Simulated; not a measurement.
# SrFe2As2, a composed functional: a self-consistent calculation at fixed positions

Program: an electronic-structure code (development build), plane waves with its own PAW datasets. The cell matches entry 9016374 of the Crystallography Open Database, at 0.979 times its volume per atom.

## Input

Lengths are in Å, energies in eV and positions fractional. Keys for the starting density, mixing and convergence are left out.

```yaml
crystal:
  lattice:
    - [-1.94805954, 1.94805954, 6.13780479]
    - [1.94805954, -1.94805954, 6.13780479]
    - [1.94805954, 1.94805954, -6.13780479]
  atoms:
    - { symbol: Sr, position: [0.0, 0.0, 0.0] }
    - { symbol: Fe, position: [0.25, 0.75, 0.5] }
    - { symbol: Fe, position: [0.75, 0.25, 0.5] }
    - { symbol: As, position: [0.36, 0.36, 0.0] }
    - { symbol: As, position: [0.64, 0.64, 0.0] }
kpoints:
  mp_grid: { grid: [5, 5, 6], shift: [0.5, 0.5, 0.0] }
magnetization:
  spin_polarized: false
scf:
  occupations: { method: fermi_dirac, width: 0.0163 }
  lower_state_search: "off"
hamiltonian:
  pseudopotentials: { kind: paw }
  xc:
    exchange: { pbe: { weight: 1.0, kappa: 0.763, mu: 0.1475 } }
    correlation: lda
basis:
  ecutwfc: 420
```

## Result

- Free energy: -22219.9689 eV per cell, -4443.9938 eV per atom (its zero depends on the PAW datasets)
- Energy extrapolated to zero smearing: -22219.9657 eV per cell
- Valence electrons: 72
- k-points at the start of the run: 48
- Spin: not polarised

Electrons near each atom are the smooth valence density's integral over a sphere (radii in Å: Sr 1.40, Fe 1.40, As 1.40). The spheres may overlap, only waves up to 11 Å⁻¹ are summed, and the values aren't ionic charges.

| Atom | Electrons |
|---|---|
| Sr 1 | 8.08 |
| Fe 2 | 15.97 |
| Fe 3 | 15.97 |
| As 4 | 14.45 |
| As 5 | 14.45 |

Long-wave Fourier components of the smooth valence density, as its integral over the cell times exp(-iG·r), in electrons:

| h k l | d, Å | Re | Im |
|---|---|---|---|
| 1 1 -1 | 6.138 | -26.5 | 0.00 |
| 0 1 0 | 3.714 | -8.81 | 0.00 |
| 0 1 -1 | 3.714 | -8.81 | 0.00 |
| 1 0 0 | 3.714 | -8.81 | 0.00 |
| 1 0 -1 | 3.714 | -8.81 | 0.00 |
| 2 2 -2 | 3.069 | 8.81 | 0.00 |
| 1 2 -1 | 2.822 | 21.2 | 0.00 |
| 1 2 -2 | 2.822 | 21.2 | 0.00 |
| 2 1 -2 | 2.822 | 21.2 | 0.00 |
| 2 1 -1 | 2.822 | 21.2 | 0.00 |
| 0 0 1 | 2.755 | 1.42 | 0.00 |
| 1 -1 0 | 2.755 | 1.43 | 0.00 |
| 0 2 -1 | 2.513 | 20.9 | 0.00 |
| 1 1 0 | 2.513 | 20.9 | 0.00 |

This state isn't known to be the ground state.
